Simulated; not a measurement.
# Cu2Ba2Te6Y2, PBE: a self-consistent calculation at fixed positions

Program: an electronic-structure code (development build), plane waves with its own PAW datasets. The cell is strained, with displaced atoms. It was generated, and needn't be a real material.

## Input

Lengths are in Å, energies in eV and positions fractional. Keys for the starting density, mixing and convergence are left out.

```yaml
crystal:
  lattice:
    - [4.46866, -0.036529, -0.005523]
    - [2.295361, -7.551765, 0.071464]
    - [0.014164, 0.113938, -11.335797]
  atoms:
    - { symbol: Cu, position: [0.423449, 0.090257, 0.745711] }
    - { symbol: Cu, position: [0.529291, 0.949956, 0.25517] }
    - { symbol: Ba, position: [0.741623, 0.51525, 0.735882] }
    - { symbol: Ba, position: [0.253004, 0.479738, 0.249135] }
    - { symbol: Te, position: [0.306764, 0.271337, 0.929196] }
    - { symbol: Te, position: [0.638507, 0.730936, 0.451811] }
    - { symbol: Te, position: [0.64465, 0.710337, 0.074369] }
    - { symbol: Te, position: [0.389734, 0.258807, 0.537559] }
    - { symbol: "Y", position: [0.016275, 0.988645, 0.99976] }
    - { symbol: "Y", position: [0.961271, 0.025412, 0.492855] }
    - { symbol: Te, position: [0.097639, 0.83575, 0.757275] }
    - { symbol: Te, position: [0.909395, 0.138447, 0.249438] }
kpoints:
  mp_grid: { grid: [4, 3, 2], shift: [0.5, 0.0, 0.0] }
magnetization:
  spin_polarized: false
scf:
  occupations: { method: fermi_dirac }
  lower_state_search: "off"
hamiltonian:
  pseudopotentials: { kind: paw }
  xc: pbe
basis:
  ecutwfc: 420
```

## Result

- Free energy: -74740.5728 eV per cell, -6228.3811 eV per atom (its zero depends on the PAW datasets)
- Energy extrapolated to zero smearing: -74740.5724 eV per cell
- Valence electrons: 176
- k-points at the start of the run: 12
- Spin: not polarised

Electrons near each atom are the smooth valence density's integral over a sphere (radii in Å: Cu 1.40, Ba 1.40, Te 1.40, Y 1.40). The spheres may overlap, only waves up to 11 Å⁻¹ are summed, and the values aren't ionic charges.

| Atom | Electrons |
|---|---|
| Cu 1 | 18.38 |
| Cu 2 | 18.41 |
| Ba 3 | 7.36 |
| Ba 4 | 7.35 |
| Te 5 | 14.22 |
| Te 6 | 14.16 |
| Te 7 | 14.19 |
| Te 8 | 14.29 |
| Y 9 | 8.77 |
| Y 10 | 8.89 |
| Te 11 | 14.23 |
| Te 12 | 14.32 |

Long-wave Fourier components of the smooth valence density, as its integral over the cell times exp(-iG·r), in electrons:

| h k l | d, Å | Re | Im |
|---|---|---|---|
| 0 0 1 | 11.334 | -3.12 | -1.78 |
| 0 1 0 | 7.532 | 43.9 | -4.13 |
| 0 1 -1 | 6.331 | -12.4 | 5.48 |
| 0 1 1 | 6.216 | 7.78 | -0.61 |
| 0 0 2 | 5.667 | -18.9 | 2.06 |
| 0 1 -2 | 4.572 | -27.6 | -2.56 |
| 0 1 2 | 4.486 | -17.8 | 3.95 |
| 1 1 0 | 4.303 | -30.3 | -2.04 |
| 1 0 0 | 4.265 | -25.8 | -4.31 |
| 1 1 -1 | 4.027 | 12.9 | -3.37 |
| 1 1 1 | 4.019 | -12.5 | -5.34 |
| 1 0 1 | 4.003 | 33.9 | -3.55 |
| 1 0 -1 | 3.981 | -19.1 | -8.40 |
| 0 0 3 | 3.778 | -8.61 | -2.34 |

This state isn't known to be the ground state.
